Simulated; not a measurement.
# Br, r2SCAN: a self-consistent calculation at fixed positions

Program: an electronic-structure code (development build), plane waves with its own PAW datasets. The system is an isolated atom, molecule or cluster in a periodic box.

## Input

Lengths are in Å, energies in eV and positions fractional. Keys for the starting density, mixing and convergence are left out.

```yaml
crystal:
  lattice:
    - [8.945144, 0.0, 0.0]
    - [0.0, 9.479776, 0.0]
    - [0.0, 0.0, 8.763039]
  atoms:
    - { symbol: Br, position: [0.5, 0.5, 0.5], spin: 1.0 }
kpoints:
  mp_grid: { grid: [1, 1, 1], shift: [0.0, 0.0, 0.0] }
magnetization:
  spin_polarized: true
scf:
  occupations: { method: fermi_dirac, width: 0.021 }
hamiltonian:
  pseudopotentials: { kind: paw }
  xc: r2scan
basis:
  ecutwfc: 500
```

## Result

- Free energy: -2791.5277 eV per cell, -2791.5277 eV per atom (its zero depends on the PAW datasets)
- Energy extrapolated to zero smearing: -2791.5277 eV per cell
- Valence electrons: 7
- k-points at the start of the run: 1 (the crystal's symmetry wasn't imposed)
- Spin: collinear
- Total spin moment of the cell: about 1.0 μB

Electrons near each atom are the smooth valence density's integral over a sphere (radii in Å: Br 1.40). The spheres may overlap, only waves up to 11 Å⁻¹ are summed, and the values aren't ionic charges. The spin moments are the program's own, from other spheres that don't overlap.

| Atom | Electrons | Spin moment, μB |
|---|---|---|
| Br 1 | 5.72 | 1.00 |

Long-wave Fourier components of the smooth valence density, as its integral over the cell times exp(-iG·r), in electrons:

| h k l | d, Å | Re | Im |
|---|---|---|---|
| 0 1 0 | 9.480 | -6.37 | 0.00 |
| 1 0 0 | 8.945 | -6.29 | 0.00 |
| 0 0 1 | 8.763 | -6.28 | 0.00 |
| 1 1 0 | 6.506 | 5.79 | 0.00 |
| 1 -1 0 | 6.506 | 5.67 | 0.00 |
| 0 1 1 | 6.435 | 5.81 | 0.00 |
| 0 1 -1 | 6.435 | 5.64 | 0.00 |
| 1 0 1 | 6.260 | 5.72 | 0.00 |
| 1 0 -1 | 6.260 | 5.58 | 0.00 |
| 1 1 1 | 5.224 | -5.34 | 0.00 |
| 1 1 -1 | 5.224 | -5.06 | 0.00 |
| 1 -1 1 | 5.224 | -5.09 | 0.00 |
| 1 -1 -1 | 5.224 | -5.11 | 0.00 |
| 0 2 0 | 4.740 | 4.83 | 0.00 |

This state isn't known to be the ground state.
